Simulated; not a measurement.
# YbH2, r2SCAN: a self-consistent calculation at fixed positions

Program: an electronic-structure code (development build), plane waves with its own PAW datasets. The cell is a known structure type with other elements put in, at an estimated volume. It was generated, and needn't be a real material.

## Input

Lengths are in Å, energies in eV and positions fractional. Keys for the starting density, mixing and convergence are left out.

```yaml
crystal:
  lattice:
    - [0.0, 2.51154, 2.51154]
    - [2.51154, 0.0, 2.51154]
    - [2.51154, 2.51154, 0.0]
  atoms:
    - { symbol: Yb, position: [0.0, 0.0, 0.0] }
    - { symbol: H, position: [0.25, 0.25, 0.25] }
    - { symbol: H, position: [0.75, 0.75, 0.75] }
kpoints:
  mp_grid: { grid: [6, 6, 6], shift: [0.0, 0.0, 0.0] }
magnetization:
  spin_polarized: false
scf:
  occupations: { method: fermi_dirac }
  lower_state_search: standard
hamiltonian:
  pseudopotentials: { kind: paw }
  xc: r2scan
basis:
  ecutwfc: 500
```

## Result

- Free energy: -13839.8039 eV per cell, -4613.2680 eV per atom (its zero depends on the PAW datasets)
- Energy extrapolated to zero smearing: -13839.7529 eV per cell
- Valence electrons: 26
- k-points at the start of the run: 16
- Spin: not polarised

Electrons near each atom are the smooth valence density's integral over a sphere (radii in Å: Yb 1.40, H 0.66). The spheres may overlap, only waves up to 11 Å⁻¹ are summed, and the values aren't ionic charges.

| Atom | Electrons |
|---|---|
| Yb 1 | 22.16 |
| H 2 | 0.73 |
| H 3 | 0.73 |

Long-wave Fourier components of the smooth valence density, as the integral over the cell of the density times exp(-iG·r), in electrons:

| h k l | d, Å | Re | Im |
|---|---|---|---|
| 0 0 1 | 2.900 | 16.1 | 0.00 |
| 0 1 0 | 2.900 | 16.1 | 0.00 |
| 1 0 0 | 2.900 | 16.1 | 0.00 |
| 1 1 1 | 2.900 | 16.1 | 0.00 |
| 0 1 1 | 2.511 | 13.2 | 0.00 |
| 1 0 1 | 2.511 | 13.2 | 0.00 |
| 1 1 0 | 2.511 | 13.2 | 0.00 |
| 1 2 1 | 1.776 | 11.2 | 0.00 |
| 2 1 1 | 1.776 | 11.2 | 0.00 |
| 0 1 -1 | 1.776 | 11.2 | 0.00 |
| 1 0 -1 | 1.776 | 11.2 | 0.00 |
| 1 1 2 | 1.776 | 11.2 | 0.00 |
| 1 -1 0 | 1.776 | 11.2 | 0.00 |
| 0 1 2 | 1.514 | 8.10 | 0.00 |

This state isn't known to be the ground state.
